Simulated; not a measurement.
# N3Ca3B, PBE0: a self-consistent calculation at fixed positions

Program: an electronic-structure code (development build), plane waves with its own PAW datasets. The cell is strained, with displaced atoms. It was generated, and needn't be a real material. It carries a charge of -1 e.

## Input

Lengths are in Å, energies in eV and positions fractional. Keys for the starting density, mixing and convergence are left out.

```yaml
crystal:
  lattice:
    - [3.565484, -0.00112, -0.02557]
    - [-0.00112, 3.467618, -0.009864]
    - [-0.05917, -0.022826, 8.29647]
  atoms:
    - { symbol: "N", position: [0.9525, 0.003431, 0.349527] }
    - { symbol: "N", position: [0.984619, 0.04509, 0.643463] }
    - { symbol: Ca, position: [0.498357, 0.531492, 0.277614] }
    - { symbol: Ca, position: [0.48117, 0.483637, 0.723371] }
    - { symbol: "N", position: [0.490021, 0.488158, 0.989316] }
    - { symbol: Ca, position: [0.012943, 0.986705, 0.994147] }
    - { symbol: B, position: [0.002005, 0.950033, 0.498606] }
kpoints:
  mp_grid: { grid: [3, 4, 1], shift: [0, 0, 0] }
magnetization:
  spin_polarized: false
scf:
  occupations: { method: methfessel_paxton, width: 0.0428 }
hamiltonian:
  pseudopotentials: { kind: paw }
  xc: pbe0
total_charge: -1
basis:
  ecutwfc: 420
```

## Result

The hybrid ran on the mesh above. Its free energy and density were then corrected to a 5×5×2 mesh, by adding the change that a PBE run showed between the two meshes.

- Free energy: -6757.3307 eV per cell, -965.3330 eV per atom (its zero depends on the PAW datasets)
- Valence electrons: 49
- k-points at the start of the run: 7
- Spin: not polarised

Electrons near each atom are the smooth valence density's integral over a sphere (radii in Å: N 1.02, Ca 1.40, B 1.15). The spheres may overlap, only waves up to 11 Å⁻¹ are summed, and the values aren't ionic charges.

| Atom | Electrons |
|---|---|
| N 1 | 5.27 |
| N 2 | 5.28 |
| Ca 3 | 8.68 |
| Ca 4 | 8.77 |
| N 5 | 4.85 |
| Ca 6 | 8.68 |
| B 7 | 5.16 |

Long-wave Fourier components of the smooth valence density, as the integral over the cell of the density times exp(-iG·r), in electrons:

| h k l | d, Å | Re | Im |
|---|---|---|---|
| 0 0 1 | 8.296 | 2.36 | 0.53 |
| 0 0 2 | 4.148 | -2.27 | 1.13 |
| 1 0 0 | 3.565 | -1.05 | -0.07 |
| 0 1 0 | 3.468 | -1.02 | 0.13 |
| 1 0 -1 | 3.293 | -3.08 | -1.46 |
| 1 0 1 | 3.259 | -0.42 | -1.46 |
| 0 1 -1 | 3.206 | -4.20 | 0.73 |
| 0 1 1 | 3.193 | 0.88 | -0.01 |
| 0 0 3 | 2.765 | 18.9 | 1.62 |
| 1 0 -2 | 2.723 | 11.8 | -0.09 |
| 1 0 2 | 2.685 | 10.2 | -0.69 |
| 0 1 -2 | 2.668 | 12.0 | 0.29 |
| 0 1 2 | 2.653 | 9.30 | 0.28 |
| 1 -1 0 | 2.487 | 23.4 | 2.04 |

This state isn't known to be the ground state.
